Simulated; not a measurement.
# Cs4In6, a composed functional: a self-consistent calculation at fixed positions

Program: an electronic-structure code (development build), plane waves with its own PAW datasets. The cell is disordered. It was generated, and needn't be a real material.

## Input

Lengths are in Å, energies in eV and positions fractional. Keys for the starting density, mixing and convergence are left out.

```yaml
crystal:
  lattice:
    - [7.062965, 0.037233, 0.417555]
    - [0.667174, 7.015784, 0.037211]
    - [-0.345937, 0.352323, 8.20816]
  atoms:
    - { symbol: Cs, position: [0.524313, 0.957055, 0.579951] }
    - { symbol: In, position: [0.299069, 0.454509, 0.647683] }
    - { symbol: In, position: [0.947254, 0.675861, 0.511162] }
    - { symbol: In, position: [0.821899, 0.520678, 0.8211] }
    - { symbol: In, position: [0.214339, 0.554908, 0.219084] }
    - { symbol: In, position: [0.402847, 0.667901, 0.919115] }
    - { symbol: In, position: [0.86858, 0.802459, 0.178799] }
    - { symbol: Cs, position: [0.106389, 0.094682, 0.91217] }
    - { symbol: Cs, position: [0.587359, 0.234058, 0.102338] }
    - { symbol: Cs, position: [0.005225, 0.189951, 0.429991] }
kpoints:
  mp_grid: { grid: [3, 3, 3], shift: [0.5, 0.5, 0.5] }
magnetization:
  spin_polarized: false
scf:
  occupations: { method: fermi_dirac, width: 0.1476 }
  lower_state_search: "off"
hamiltonian:
  pseudopotentials: { kind: paw }
  xc: { exchange: pbe, correlation: pbe }
basis:
  ecutwfc: 420
```

## Result

- Free energy: -56268.5385 eV per cell, -5626.8539 eV per atom (its zero depends on the PAW datasets)
- Energy extrapolated to zero smearing: -56268.3138 eV per cell
- Valence electrons: 114
- k-points at the start of the run: 14
- Spin: not polarised

Electrons near each atom are the smooth valence density's integral over a sphere (radii in Å: Cs 1.40, In 1.40). The spheres may overlap, only waves up to 11 Å⁻¹ are summed, and the values aren't ionic charges.

| Atom | Electrons |
|---|---|
| Cs 1 | 6.70 |
| In 2 | 11.42 |
| In 3 | 11.49 |
| In 4 | 11.39 |
| In 5 | 11.45 |
| In 6 | 11.45 |
| In 7 | 11.45 |
| Cs 8 | 6.71 |
| Cs 9 | 6.72 |
| Cs 10 | 6.72 |

Long-wave Fourier components of the smooth valence density, as its integral over the cell times exp(-iG·r), in electrons:

| h k l | d, Å | Re | Im |
|---|---|---|---|
| 0 0 1 | 8.214 | 3.05 | 4.33 |
| 1 0 0 | 7.039 | 13.1 | -6.13 |
| 0 1 0 | 7.006 | -24.8 | 18.0 |
| 0 1 1 | 5.446 | 2.66 | -7.82 |
| 1 0 1 | 5.379 | -8.04 | -9.16 |
| 1 0 -1 | 5.312 | -12.9 | 12.2 |
| 1 1 0 | 5.233 | -6.96 | 18.0 |
| 0 1 -1 | 5.222 | -4.72 | 11.9 |
| 1 -1 0 | 4.736 | 3.51 | 5.92 |
| 1 1 1 | 4.498 | 39.3 | -11.6 |
| 1 1 -1 | 4.333 | -5.55 | -8.41 |
| 1 -1 -1 | 4.139 | 1.27 | 0.43 |
| 0 0 2 | 4.107 | 0.24 | -6.69 |
| 1 -1 1 | 4.068 | 3.71 | -0.57 |

This state isn't known to be the ground state.
